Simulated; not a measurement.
# Te6V2K2, PBE: a self-consistent calculation at fixed positions

Program: an electronic-structure code (development build), plane waves with its own PAW datasets. The cell is a known structure type with other elements put in, at an estimated volume. It was generated, and needn't be a real material.

## Input

Lengths are in Å, energies in eV and positions fractional. Keys for the starting density, mixing and convergence are left out.

```yaml
crystal:
  lattice:
    - [-0.464537, 7.210757, 0.0]
    - [3.375166, 3.605378, 5.309505]
    - [3.375166, 3.605378, -5.309505]
  atoms:
    - { symbol: Te, position: [0.963, 0.239, 0.239] }
    - { symbol: Te, position: [0.037, 0.761, 0.761] }
    - { symbol: Te, position: [0.5, 0.2305, 0.7695] }
    - { symbol: Te, position: [0.5, 0.7695, 0.2305] }
    - { symbol: Te, position: [0.442, 0.278, 0.278] }
    - { symbol: Te, position: [0.558, 0.722, 0.722] }
    - { symbol: V, position: [0.5, 0.5, 0.5] }
    - { symbol: K, position: [0.0, 0.2516, 0.7484] }
    - { symbol: K, position: [0.0, 0.7484, 0.2516] }
    - { symbol: V, position: [0.5, 0.0, 0.0] }
kpoints:
  mp_grid: { grid: [4, 3, 3], shift: [0.5, 0.5, 0.5] }
magnetization:
  spin_polarized: false
scf:
  occupations: { method: fermi_dirac, width: 0.0822 }
  lower_state_search: "off"
hamiltonian:
  pseudopotentials: { kind: paw }
  xc: pbe
basis:
  ecutwfc: 420
```

## Result

- Free energy: -50781.7345 eV per cell, -5078.1735 eV per atom (its zero depends on the PAW datasets)
- Energy extrapolated to zero smearing: -50781.6454 eV per cell
- Valence electrons: 140
- k-points at the start of the run: 12
- Spin: not polarised

Electrons near each atom are the smooth valence density's integral over a sphere (radii in Å: Te 1.40, V 1.40, K 1.40). The spheres may overlap, only waves up to 11 Å⁻¹ are summed, and the values aren't ionic charges.

| Atom | Electrons |
|---|---|
| Te 1 | 14.20 |
| Te 2 | 14.20 |
| Te 3 | 14.20 |
| Te 4 | 14.20 |
| Te 5 | 14.26 |
| Te 6 | 14.26 |
| V 7 | 12.49 |
| K 8 | 7.85 |
| K 9 | 7.85 |
| V 10 | 12.55 |

Long-wave Fourier components of the smooth valence density, as its integral over the cell times exp(-iG·r), in electrons:

| h k l | d, Å | Re | Im |
|---|---|---|---|
| 1 0 1 | 5.965 | -0.46 | 0.00 |
| 1 1 0 | 5.965 | -0.46 | 0.00 |
| 0 0 1 | 5.959 | 0.33 | 0.00 |
| 0 1 0 | 5.959 | 0.33 | 0.00 |
| 0 1 -1 | 5.309 | 35.0 | 0.00 |
| 1 0 0 | 5.267 | -33.0 | 0.00 |
| 1 1 1 | 4.939 | -31.7 | 0.00 |
| 1 1 -1 | 3.739 | -8.53 | 0.00 |
| 1 -1 1 | 3.739 | -8.53 | 0.00 |
| 1 0 2 | 3.616 | -7.80 | 0.00 |
| 1 2 0 | 3.616 | -7.80 | 0.00 |
| 2 1 1 | 3.605 | 14.0 | 0.00 |
| 0 1 1 | 3.600 | 10.2 | 0.00 |
| 1 2 -1 | 3.178 | 9.66 | 0.00 |

This state isn't known to be the ground state.
